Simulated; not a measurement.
# Ba6N4Ge4, a composed functional: a self-consistent calculation at fixed positions

Program: an electronic-structure code (development build), plane waves with its own PAW datasets. The cell is strained, with displaced atoms. It was generated, and needn't be a real material.

## Input

Lengths are in Å, energies in eV and positions fractional. Keys for the starting density, mixing and convergence are left out.

```yaml
crystal:
  lattice:
    - [9.772235, 0.154523, -0.194304]
    - [0.065002, 4.013579, -0.055424]
    - [-4.301288, -0.192279, 9.268952]
  atoms:
    - { symbol: Ba, position: [0.005831, 0.228709, 0.166342] }
    - { symbol: Ba, position: [0.96865, 0.760215, 0.834218] }
    - { symbol: "N", position: [0.088228, 0.24906, 0.692462] }
    - { symbol: "N", position: [0.936272, 0.761549, 0.32883] }
    - { symbol: "N", position: [0.194304, 0.262463, 0.00393] }
    - { symbol: "N", position: [0.814498, 0.710631, 0.999818] }
    - { symbol: Ge, position: [0.260729, 0.24172, 0.851323] }
    - { symbol: Ge, position: [0.734374, 0.773343, 0.147366] }
    - { symbol: Ge, position: [0.41979, 0.214806, 0.451789] }
    - { symbol: Ge, position: [0.599988, 0.757091, 0.560313] }
    - { symbol: Ba, position: [0.622644, 0.252016, 0.879942] }
    - { symbol: Ba, position: [0.393321, 0.785153, 0.146329] }
    - { symbol: Ba, position: [0.828155, 0.286041, 0.44953] }
    - { symbol: Ba, position: [0.181551, 0.725293, 0.558669] }
kpoints:
  mp_grid: { grid: [2, 5, 2], shift: [0.0, 0.5, 0.0] }
magnetization:
  spin_polarized: false
scf:
  occupations: { method: cold, width: 0.186 }
  lower_state_search: "off"
hamiltonian:
  pseudopotentials: { kind: paw }
  xc: { exchange: r2scan, correlation: pbesol }
basis:
  ecutwfc: 500
```

## Result

- Free energy: -54634.3533 eV per cell, -3902.4538 eV per atom (its zero depends on the PAW datasets)
- Energy extrapolated to zero smearing: -54634.3612 eV per cell
- Valence electrons: 136
- k-points at the start of the run: 12
- Spin: not polarised

Electrons near each atom are the smooth valence density's integral over a sphere (radii in Å: Ba 1.40, N 1.02, Ge 1.40). The spheres may overlap, only waves up to 11 Å⁻¹ are summed, and the values aren't ionic charges.

| Atom | Electrons |
|---|---|
| Ba 1 | 7.44 |
| Ba 2 | 7.39 |
| N 3 | 4.94 |
| N 4 | 4.78 |
| N 5 | 4.79 |
| N 6 | 4.84 |
| Ge 7 | 13.68 |
| Ge 8 | 13.21 |
| Ge 9 | 12.86 |
| Ge 10 | 12.88 |
| Ba 11 | 7.46 |
| Ba 12 | 7.39 |
| Ba 13 | 7.41 |
| Ba 14 | 7.43 |

Long-wave Fourier components of the smooth valence density, as its integral over the cell times exp(-iG·r), in electrons:

| h k l | d, Å | Re | Im |
|---|---|---|---|
| 0 0 1 | 9.179 | 0.47 | 0.56 |
| 1 0 0 | 8.781 | -0.65 | 2.42 |
| 1 0 -1 | 8.464 | -2.85 | 0.09 |
| 1 0 1 | 5.292 | 27.5 | 0.91 |
| 1 0 -2 | 5.084 | -28.8 | 0.25 |
| 2 0 -1 | 4.880 | -39.0 | 3.59 |
| 0 0 2 | 4.590 | 17.0 | -1.21 |
| 2 0 0 | 4.391 | -8.61 | -0.34 |
| 2 0 -2 | 4.232 | 13.0 | -1.92 |
| 0 1 0 | 4.011 | 4.23 | -0.11 |
| 0 1 -1 | 3.712 | -12.9 | 1.42 |
| 1 1 -1 | 3.684 | -6.48 | 1.10 |
| 1 1 0 | 3.672 | -34.2 | -1.17 |
| 0 1 1 | 3.640 | 12.5 | -3.81 |

This state isn't known to be the ground state.
